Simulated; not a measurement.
# O8Zn4Sr4, PBE: a self-consistent calculation at fixed positions

Program: an electronic-structure code (development build), plane waves with its own PAW datasets. The cell matches entry 1540012 of the Crystallography Open Database, at 1.043 times its volume per atom.

## Input

Lengths are in Å, energies in eV and positions fractional. Keys for the starting density, mixing and convergence are left out.

```yaml
crystal:
  lattice:
    - [3.396965, 0.0, 0.0]
    - [0.0, 5.921874, 0.0]
    - [0.0, 0.0, 11.529402]
  atoms:
    - { symbol: O, position: [0.25, 0.249, 0.461] }
    - { symbol: O, position: [0.75, 0.251, 0.961] }
    - { symbol: O, position: [0.75, 0.751, 0.539] }
    - { symbol: O, position: [0.25, 0.749, 0.039] }
    - { symbol: Zn, position: [0.25, 0.796, 0.631] }
    - { symbol: Zn, position: [0.75, 0.704, 0.131] }
    - { symbol: Zn, position: [0.75, 0.204, 0.369] }
    - { symbol: Zn, position: [0.25, 0.296, 0.869] }
    - { symbol: O, position: [0.25, 0.046, 0.745] }
    - { symbol: O, position: [0.75, 0.454, 0.245] }
    - { symbol: O, position: [0.75, 0.954, 0.255] }
    - { symbol: O, position: [0.25, 0.546, 0.755] }
    - { symbol: Sr, position: [0.25, 0.189, 0.131] }
    - { symbol: Sr, position: [0.75, 0.311, 0.631] }
    - { symbol: Sr, position: [0.75, 0.811, 0.869] }
    - { symbol: Sr, position: [0.25, 0.689, 0.369] }
kpoints:
  mp_grid: { grid: [5, 3, 2], shift: [0.5, 0.5, 0.0] }
magnetization:
  spin_polarized: false
scf:
  occupations: { method: fermi_dirac }
  lower_state_search: "off"
hamiltonian:
  pseudopotentials: { kind: paw }
  xc: pbe
basis:
  ecutwfc: 420
```

## Result

- Free energy: -32005.8416 eV per cell, -2000.3651 eV per atom (its zero depends on the PAW datasets)
- Energy extrapolated to zero smearing: -32005.8416 eV per cell
- Valence electrons: 136
- k-points at the start of the run: 12
- Spin: not polarised

Electrons near each atom are the smooth valence density's integral over a sphere (radii in Å: O 0.95, Zn 1.40, Sr 1.40). The spheres may overlap, only waves up to 11 Å⁻¹ are summed, and the values aren't ionic charges.

| Atom | Electrons |
|---|---|
| O 1 | 5.61 |
| O 2 | 5.61 |
| O 3 | 5.61 |
| O 4 | 5.61 |
| Zn 5 | 11.67 |
| Zn 6 | 11.67 |
| Zn 7 | 11.67 |
| Zn 8 | 11.67 |
| O 9 | 5.67 |
| O 10 | 5.67 |
| O 11 | 5.67 |
| O 12 | 5.67 |
| Sr 13 | 8.08 |
| Sr 14 | 8.08 |
| Sr 15 | 8.08 |
| Sr 16 | 8.08 |

Long-wave Fourier components of the smooth valence density, as its integral over the cell times exp(-iG·r), in electrons:

| h k l | d, Å | Re | Im |
|---|---|---|---|
| 0 0 2 | 5.765 | -8.20 | 0.00 |
| 0 1 1 | 5.268 | -1.36 | 0.00 |
| 0 1 -1 | 5.268 | -1.36 | 0.00 |
| 0 1 2 | 4.131 | 23.0 | 0.00 |
| 0 1 -2 | 4.131 | -23.0 | 0.00 |
| 1 0 1 | 3.259 | 25.2 | 0.00 |
| 1 0 -1 | 3.259 | -25.2 | 0.00 |
| 0 1 3 | 3.224 | 3.41 | 0.00 |
| 0 1 -3 | 3.224 | 3.41 | 0.00 |
| 0 2 0 | 2.961 | -44.0 | 0.00 |
| 0 0 4 | 2.882 | -22.5 | 0.00 |
| 0 2 1 | 2.868 | -12.4 | 0.00 |
| 0 2 -1 | 2.868 | 12.4 | 0.00 |
| 1 1 1 | 2.855 | -15.1 | 0.00 |

This state isn't known to be the ground state.
